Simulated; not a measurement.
# BrYO4V2, r2SCAN: a self-consistent calculation at fixed positions

Program: an electronic-structure code (development build), plane waves with its own PAW datasets. The cell is a known structure type with other elements put in, at an estimated volume. It was generated, and needn't be a real material.

## Input

Lengths are in Å, energies in eV and positions fractional. Keys for the starting density, mixing and convergence are left out.

```yaml
crystal:
  lattice:
    - [3.576102, 0.0, 0.0]
    - [0.0, 3.576102, 0.0]
    - [0.0, 0.0, 8.45395]
  atoms:
    - { symbol: Br, position: [0.0, 0.0, 0.5] }
    - { symbol: "Y", position: [0.0, 0.0, 0.0] }
    - { symbol: O, position: [0.5, 0.0, 0.85] }
    - { symbol: O, position: [0.0, 0.5, 0.85] }
    - { symbol: O, position: [0.5, 0.0, 0.15] }
    - { symbol: O, position: [0.0, 0.5, 0.15] }
    - { symbol: V, position: [0.5, 0.5, 0.728] }
    - { symbol: V, position: [0.5, 0.5, 0.272] }
kpoints:
  mp_grid: { grid: [5, 5, 2], shift: [0.5, 0.5, 0.5] }
magnetization:
  spin_polarized: false
scf:
  occupations: { method: fermi_dirac }
  lower_state_search: "off"
hamiltonian:
  pseudopotentials: { kind: paw }
  xc: r2scan
basis:
  ecutwfc: 500
```

## Result

- Free energy: -14767.1724 eV per cell, -1845.8966 eV per atom (its zero depends on the PAW datasets)
- Energy extrapolated to zero smearing: -14767.0122 eV per cell
- Valence electrons: 68
- k-points at the start of the run: 6
- Spin: not polarised

Electrons near each atom are the smooth valence density's integral over a sphere (radii in Å: Br 1.40, Y 1.40, O 0.95, V 1.40). The spheres may overlap, only waves up to 11 Å⁻¹ are summed, and the values aren't ionic charges.

| Atom | Electrons |
|---|---|
| Br 1 | 6.08 |
| Y 2 | 9.47 |
| O 3 | 5.77 |
| O 4 | 5.77 |
| O 5 | 5.77 |
| O 6 | 5.77 |
| V 7 | 12.08 |
| V 8 | 12.08 |

Long-wave Fourier components of the smooth valence density, as its integral over the cell times exp(-iG·r), in electrons:

| h k l | d, Å | Re | Im |
|---|---|---|---|
| 0 0 1 | 8.454 | 14.0 | 0.00 |
| 0 0 2 | 4.227 | -14.0 | 0.00 |
| 0 1 0 | 3.576 | -8.18 | 0.00 |
| 1 0 0 | 3.576 | -8.18 | 0.00 |
| 0 1 1 | 3.294 | 4.97 | 0.00 |
| 0 1 -1 | 3.294 | 4.97 | 0.00 |
| 1 0 1 | 3.294 | 4.97 | 0.00 |
| 1 0 -1 | 3.294 | 4.97 | 0.00 |
| 0 0 3 | 2.818 | -8.18 | 0.00 |
| 0 1 2 | 2.730 | 21.9 | 0.00 |
| 0 1 -2 | 2.730 | 21.9 | 0.00 |
| 1 0 2 | 2.730 | 21.9 | 0.00 |
| 1 0 -2 | 2.730 | 21.9 | 0.00 |
| 1 1 0 | 2.529 | 4.84 | 0.00 |

This state isn't known to be the ground state.
